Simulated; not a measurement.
# Br2N2Hf2, r2SCAN: a self-consistent calculation at fixed positions

Program: an electronic-structure code (development build), plane waves with its own PAW datasets. The cell is strained, with displaced atoms. It was generated, and needn't be a real material.

## Input

Lengths are in Å, energies in eV and positions fractional. Keys for the starting density, mixing and convergence are left out.

```yaml
crystal:
  lattice:
    - [4.154624, -0.122305, 0.066257]
    - [-0.105798, 3.451051, -0.029914]
    - [0.139129, -0.072617, 8.348392]
  atoms:
    - { symbol: Br, position: [0.261769, 0.213496, 0.352047] }
    - { symbol: Br, position: [0.762934, 0.772202, 0.660258] }
    - { symbol: "N", position: [0.266, 0.27926, 0.957481] }
    - { symbol: "N", position: [0.690504, 0.795899, 0.047547] }
    - { symbol: Hf, position: [0.235251, 0.75316, 0.137214] }
    - { symbol: Hf, position: [0.778193, 0.321385, 0.887781] }
kpoints:
  mp_grid: { grid: [4, 5, 2], shift: [0.5, 0.0, 0.5] }
magnetization:
  spin_polarized: false
scf:
  occupations: { method: fermi_dirac }
  lower_state_search: "off"
hamiltonian:
  pseudopotentials: { kind: paw }
  xc: r2scan
basis:
  ecutwfc: 500
```

## Result

- Free energy: -37830.5050 eV per cell, -6305.0842 eV per atom (its zero depends on the PAW datasets)
- Energy extrapolated to zero smearing: -37830.5049 eV per cell
- Valence electrons: 76
- k-points at the start of the run: 20
- Spin: not polarised

Electrons near each atom are the smooth valence density's integral over a sphere (radii in Å: Br 1.40, N 1.02, Hf 1.40). The spheres may overlap, only waves up to 11 Å⁻¹ are summed, and the values aren't ionic charges.

| Atom | Electrons |
|---|---|
| Br 1 | 6.35 |
| Br 2 | 6.28 |
| N 3 | 4.97 |
| N 4 | 5.03 |
| Hf 5 | 24.26 |
| Hf 6 | 24.22 |

Long-wave Fourier components of the smooth valence density, as its integral over the cell times exp(-iG·r), in electrons:

| h k l | d, Å | Re | Im |
|---|---|---|---|
| 0 0 1 | 8.344 | 36.6 | -2.53 |
| 0 0 2 | 4.172 | 4.24 | -0.05 |
| 1 0 0 | 4.147 | 3.53 | -0.53 |
| 1 0 1 | 3.762 | -29.7 | 3.66 |
| 1 0 -1 | 3.668 | 33.2 | 0.23 |
| 0 1 0 | 3.446 | -6.04 | 1.83 |
| 0 1 -1 | 3.203 | -27.0 | 5.51 |
| 0 1 1 | 3.167 | 14.9 | -6.65 |
| 1 0 2 | 2.989 | -26.1 | 6.26 |
| 1 0 -2 | 2.896 | 23.6 | 3.03 |
| 0 0 3 | 2.781 | -13.4 | 4.67 |
| 1 -1 0 | 2.732 | -21.4 | -4.50 |
| 0 1 -2 | 2.678 | -38.9 | 2.50 |
| 0 1 2 | 2.636 | 35.8 | -12.9 |

This state isn't known to be the ground state.
